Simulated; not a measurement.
# O6Co2Ba2, PBE: a self-consistent calculation at fixed positions

Program: an electronic-structure code (development build), plane waves with its own PAW datasets. The cell is a crystal's, with a point defect. It was generated, and needn't be a real material.

## Input

Lengths are in Å, energies in eV and positions fractional. Keys for the starting density, mixing and convergence are left out.

```yaml
crystal:
  lattice:
    - [2.86827, 4.900672, 0.039159]
    - [-2.877352, 4.905915, -0.034989]
    - [0.063934, 0.002076, 4.795924]
  atoms:
    - { symbol: O, position: [0.822707, 0.826953, 0.25016] }
    - { symbol: Co, position: [0.155866, 0.663704, 0.751344] }
    - { symbol: O, position: [0.337586, 0.82949, 0.240759] }
    - { symbol: O, position: [0.168336, 0.169153, 0.750352] }
    - { symbol: O, position: [0.839676, 0.3439, 0.241707] }
    - { symbol: O, position: [0.663508, 0.165524, 0.744313] }
    - { symbol: Ba, position: [0.334847, 0.337391, 0.253987] }
    - { symbol: Ba, position: [0.678564, 0.662387, 0.757209] }
    - { symbol: O, position: [0.000232, 0.00023, 0.998634] }
    - { symbol: Co, position: [0.000213, 0.99626, 0.486708] }
kpoints:
  mp_grid: { grid: [4, 4, 4], shift: [0.0, 0.0, 0.0] }
magnetization:
  spin_polarized: false
scf:
  occupations: { method: tetrahedron }
  lower_state_search: "off"
hamiltonian:
  pseudopotentials: { kind: paw }
  xc: pbe
basis:
  ecutwfc: 420
```

## Result

- Free energy: -25545.7843 eV per cell, -2554.5784 eV per atom (its zero depends on the PAW datasets)
- Valence electrons: 90
- k-points at the start of the run: 36
- Spin: not polarised

Electrons near each atom are the smooth valence density's integral over a sphere (radii in Å: O 0.95, Co 1.39, Ba 1.40). The spheres may overlap, only waves up to 11 Å⁻¹ are summed, and the values aren't ionic charges.

| Atom | Electrons |
|---|---|
| O 1 | 5.44 |
| Co 2 | 16.64 |
| O 3 | 5.44 |
| O 4 | 5.44 |
| O 5 | 5.44 |
| O 6 | 5.45 |
| Ba 7 | 7.39 |
| Ba 8 | 7.43 |
| O 9 | 5.24 |
| Co 10 | 16.99 |

Long-wave Fourier components of the smooth valence density, as its integral over the cell times exp(-iG·r), in electrons:

| h k l | d, Å | Re | Im |
|---|---|---|---|
| 0 1 0 | 4.960 | 13.2 | 8.83 |
| 1 0 0 | 4.952 | 24.7 | -7.35 |
| 1 1 0 | 4.903 | 21.4 | 8.92 |
| 0 0 1 | 4.795 | -8.86 | 8.27 |
| 0 1 -1 | 3.486 | -2.68 | 5.13 |
| 1 0 1 | 3.485 | -0.80 | 4.51 |
| 1 1 1 | 3.430 | -18.0 | 1.45 |
| 1 1 -1 | 3.427 | 0.99 | -3.73 |
| 0 1 1 | 3.410 | -14.7 | -4.80 |
| 1 0 -1 | 3.406 | -16.4 | -4.38 |
| 1 -1 0 | 2.872 | 5.74 | -1.19 |
| 1 2 0 | 2.843 | 5.75 | -0.29 |
| 2 1 0 | 2.839 | 21.5 | 0.34 |
| 1 -1 1 | 2.493 | -6.64 | -8.13 |

This state isn't known to be the ground state.
